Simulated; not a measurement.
# CuS, ωPBEh: a self-consistent calculation at fixed positions

Program: an electronic-structure code (development build), plane waves with its own PAW datasets. The cell is a known structure type with other elements put in, then strained and with its atoms displaced. It was generated, and needn't be a real material.

## Input

Lengths are in Å, energies in eV and positions fractional. Keys for the starting density, mixing and convergence are left out.

```yaml
crystal:
  lattice:
    - [-0.019042, 2.422476, 2.455212]
    - [2.432117, -0.023901, 2.460071]
    - [2.42919, 2.424408, -0.020974]
  atoms:
    - { symbol: Cu, position: [0.992434, 0.029738, 0.974708], spin: 1.0 }
    - { symbol: S, position: [0.56573, 0.462458, 0.442014] }
kpoints:
  mp_grid: { grid: [4, 4, 4], shift: [0, 0, 0] }
magnetization:
  spin_polarized: true
scf:
  occupations: { method: gaussian, width: 0.1678 }
hamiltonian:
  pseudopotentials: { kind: paw }
  xc: wpbeh
basis:
  ecutwfc: 420
```

## Result

The hybrid ran on the mesh above. Its free energy and density were then corrected to a 6×6×6 mesh, by adding the change that a PBE run showed between the two meshes.

- Free energy: -7527.5853 eV per cell, -3763.7927 eV per atom (its zero depends on the PAW datasets)
- Valence electrons: 25
- k-points at the start of the run: 36
- Spin: collinear
- Total spin moment of the cell: about 0.1 μB

Electrons near each atom are the smooth valence density's integral over a sphere (radii in Å: Cu 1.40, S 1.32). The spheres may overlap, only waves up to 11 Å⁻¹ are summed, and the values aren't ionic charges. The spin moments are the program's own, from other spheres that don't overlap.

| Atom | Electrons | Spin moment, μB |
|---|---|---|
| Cu 1 | 18.65 | 0.03 |
| S 2 | 5.41 | 0.06 |

Long-wave Fourier components of the smooth valence density, as the integral over the cell of the density times exp(-iG·r), in electrons:

| h k l | d, Å | Re | Im |
|---|---|---|---|
| 0 1 0 | 2.839 | 11.7 | -3.22 |
| 0 0 1 | 2.834 | 11.8 | 1.39 |
| 1 0 0 | 2.831 | 12.0 | 1.65 |
| 1 1 1 | 2.802 | 11.9 | -0.17 |
| 1 1 0 | 2.468 | 14.7 | -2.12 |
| 0 1 1 | 2.440 | 14.4 | 0.52 |
| 1 0 1 | 2.435 | 14.4 | 2.62 |
| 0 1 -1 | 1.743 | 9.87 | -3.48 |
| 1 0 -1 | 1.741 | 10.3 | -1.34 |
| 1 -1 0 | 1.732 | 10.1 | 2.17 |
| 1 2 1 | 1.729 | 10.2 | -1.56 |
| 2 1 1 | 1.724 | 10.3 | 0.61 |
| 1 1 2 | 1.716 | 10.1 | 1.92 |
| 1 1 -1 | 1.491 | 8.25 | -2.53 |

This state isn't known to be the ground state. The atoms' spin moments are those before the correction to the finer mesh.
